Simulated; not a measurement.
# Sn4Yb4Ni4As2Cu2Na2, PBE: a self-consistent calculation at fixed positions

Program: an electronic-structure code (development build), plane waves with its own PAW datasets. The cell is a stack of two films. It was generated, and needn't be a real material.

## Input

Lengths are in Å, energies in eV and positions fractional. Keys for the starting density, mixing and convergence are left out.

```yaml
crystal:
  lattice:
    - [4.446089, -0.14844, 0.040874]
    - [-0.319683, 9.132615, -0.112368]
    - [0.092827, -0.118495, 9.677481]
  atoms:
    - { symbol: Sn, position: [0.186966, 0.00956, 0.516848] }
    - { symbol: Sn, position: [0.774825, 0.205585, 0.17642] }
    - { symbol: Sn, position: [0.186513, 0.613237, 0.395079] }
    - { symbol: Sn, position: [0.711319, 0.852402, 0.058219] }
    - { symbol: Yb, position: [0.187984, 0.014715, 0.192698] }
    - { symbol: Yb, position: [0.688977, 0.54094, 0.178968] }
    - { symbol: Yb, position: [0.246389, 0.33913, 0.453405] }
    - { symbol: Yb, position: [0.692642, 0.80491, 0.418163] }
    - { symbol: Ni, position: [0.226194, 0.304862, 0.038606] }
    - { symbol: Ni, position: [0.733565, 0.11602, 0.396618] }
    - { symbol: Ni, position: [0.267634, 0.761487, 0.171629] }
    - { symbol: Ni, position: [0.737897, 0.518476, 0.515427] }
    - { symbol: As, position: [0.960113, 0.1375, 0.90504] }
    - { symbol: As, position: [0.460652, 0.696282, 0.913828] }
    - { symbol: Cu, position: [0.492638, 0.736768, 0.669952] }
    - { symbol: Cu, position: [0.98965, 0.8692, 0.815329] }
    - { symbol: Na, position: [0.941391, 0.454942, 0.759472] }
    - { symbol: Na, position: [0.498263, 0.132514, 0.700635] }
kpoints:
  mp_grid: { grid: [4, 2, 2], shift: [0.0, 0.0, 0.5] }
magnetization:
  spin_polarized: false
scf:
  occupations: { method: fermi_dirac }
  lower_state_search: "off"
hamiltonian:
  pseudopotentials: { kind: paw }
  xc: pbe
basis:
  ecutwfc: 420
```

## Result

- Free energy: -128568.1979 eV per cell, -7142.6777 eV per atom (its zero depends on the PAW datasets)
- Energy extrapolated to zero smearing: -128567.8943 eV per cell
- Valence electrons: 310
- k-points at the start of the run: 8
- Spin: not polarised

Electrons near each atom are the smooth valence density's integral over a sphere (radii in Å: Sn 1.40, Yb 1.40, Ni 1.38, As 1.40, Cu 1.40, Na 1.40). The spheres may overlap, only waves up to 11 Å⁻¹ are summed, and the values aren't ionic charges.

| Atom | Electrons |
|---|---|
| Sn 1 | 12.40 |
| Sn 2 | 12.57 |
| Sn 3 | 12.66 |
| Sn 4 | 12.73 |
| Yb 5 | 22.38 |
| Yb 6 | 22.07 |
| Yb 7 | 22.17 |
| Yb 8 | 22.25 |
| Ni 9 | 17.48 |
| Ni 10 | 17.72 |
| Ni 11 | 17.90 |
| Ni 12 | 17.60 |
| As 13 | 14.06 |
| As 14 | 14.26 |
| Cu 15 | 18.34 |
| Cu 16 | 18.22 |
| Na 17 | 8.27 |
| Na 18 | 8.44 |

Long-wave Fourier components of the smooth valence density, as its integral over the cell times exp(-iG·r), in electrons:

| h k l | d, Å | Re | Im |
|---|---|---|---|
| 0 0 1 | 9.674 | -14.9 | -46.2 |
| 0 1 0 | 9.115 | 15.0 | 28.5 |
| 0 1 -1 | 6.714 | 25.9 | -0.57 |
| 0 1 1 | 6.557 | 4.89 | 0.77 |
| 0 0 2 | 4.837 | 15.8 | 0.60 |
| 0 2 0 | 4.558 | -21.3 | -6.96 |
| 1 0 0 | 4.438 | -1.78 | 3.16 |
| 0 1 -2 | 4.315 | -21.1 | -34.2 |
| 0 1 2 | 4.232 | -13.1 | -13.3 |
| 0 2 -1 | 4.161 | -8.22 | 16.8 |
| 1 -1 0 | 4.101 | 39.5 | 22.8 |
| 0 2 1 | 4.086 | -31.6 | -8.75 |
| 1 0 1 | 4.061 | 14.8 | -11.0 |
| 1 0 -1 | 4.007 | 18.8 | -17.2 |

This state isn't known to be the ground state.
